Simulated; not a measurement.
# Ge8Tb4Pt4, PBE: a self-consistent calculation at fixed positions

Program: an electronic-structure code (development build), plane waves with its own PAW datasets. The cell is strained, with displaced atoms. It was generated, and needn't be a real material.

## Input

Lengths are in Å, energies in eV and positions fractional. Keys for the starting density, mixing and convergence are left out.

```yaml
crystal:
  lattice:
    - [-0.002026, -0.011831, 8.737425]
    - [4.358825, -0.014829, -0.001007]
    - [2.152504, 8.142833, -4.380292]
  atoms:
    - { symbol: Ge, position: [0.567575, 0.434832, 0.163226] }
    - { symbol: Ge, position: [0.415386, 0.615142, 0.851569] }
    - { symbol: Ge, position: [0.659774, 0.181958, 0.597437] }
    - { symbol: Ge, position: [0.041216, 0.786243, 0.40293] }
    - { symbol: Ge, position: [0.350102, 0.793591, 0.394614] }
    - { symbol: Ge, position: [0.951787, 0.21916, 0.598711] }
    - { symbol: Tb, position: [0.253641, 0.995175, 0.992268] }
    - { symbol: Tb, position: [0.75152, 0.991636, 0.012413] }
    - { symbol: Pt, position: [0.397253, 0.345822, 0.301229] }
    - { symbol: Pt, position: [0.106637, 0.6176, 0.6951] }
    - { symbol: Pt, position: [0.593222, 0.670457, 0.706696] }
    - { symbol: Pt, position: [0.873431, 0.362105, 0.280537] }
    - { symbol: Ge, position: [0.090656, 0.395289, 0.159869] }
    - { symbol: Ge, position: [0.899832, 0.611801, 0.827038] }
    - { symbol: Tb, position: [0.677144, 0.849376, 0.377699] }
    - { symbol: Tb, position: [0.287593, 0.223484, 0.608418] }
kpoints:
  mp_grid: { grid: [3, 4, 3], shift: [0.5, 0.5, 0.0] }
magnetization:
  spin_polarized: false
scf:
  occupations: { method: fermi_dirac }
  lower_state_search: "off"
hamiltonian:
  pseudopotentials: { kind: paw }
  xc: pbe
basis:
  ecutwfc: 420
```

## Result

- Free energy: -124218.4826 eV per cell, -7763.6552 eV per atom (its zero depends on the PAW datasets)
- Energy extrapolated to zero smearing: -124216.8179 eV per cell
- Valence electrons: 260
- k-points at the start of the run: 18
- Spin: not polarised

Electrons near each atom are the smooth valence density's integral over a sphere (radii in Å: Ge 1.40, Tb 1.40, Pt 1.40). The spheres may overlap, only waves up to 11 Å⁻¹ are summed, and the values aren't ionic charges.

| Atom | Electrons |
|---|---|
| Ge 1 | 13.46 |
| Ge 2 | 13.28 |
| Ge 3 | 13.15 |
| Ge 4 | 13.17 |
| Ge 5 | 13.19 |
| Ge 6 | 13.30 |
| Tb 7 | 16.81 |
| Tb 8 | 16.77 |
| Pt 9 | 17.38 |
| Pt 10 | 17.36 |
| Pt 11 | 17.22 |
| Pt 12 | 17.23 |
| Ge 13 | 13.03 |
| Ge 14 | 13.01 |
| Tb 15 | 17.07 |
| Tb 16 | 16.98 |

Long-wave Fourier components of the smooth valence density, as its integral over the cell times exp(-iG·r), in electrons:

| h k l | d, Å | Re | Im |
|---|---|---|---|
| 0 0 1 | 8.144 | -24.7 | -2.66 |
| 1 0 -1 | 7.708 | -7.90 | -3.39 |
| 1 0 0 | 7.691 | -5.67 | -0.15 |
| 1 0 -2 | 4.617 | 3.34 | 3.60 |
| 1 0 1 | 4.606 | 4.15 | 5.23 |
| 2 0 -1 | 4.369 | -25.2 | 6.04 |
| 0 1 0 | 4.218 | -18.2 | 2.11 |
| 0 1 1 | 4.203 | -20.6 | 2.72 |
| 0 0 2 | 4.072 | -19.7 | -2.84 |
| 1 -1 -1 | 3.901 | 7.63 | -4.07 |
| 1 1 0 | 3.900 | -7.42 | 1.35 |
| 2 0 -2 | 3.854 | 8.17 | -2.30 |
| 2 0 0 | 3.845 | -5.47 | 0.23 |
| 1 1 -1 | 3.527 | -0.24 | -2.47 |

This state isn't known to be the ground state.
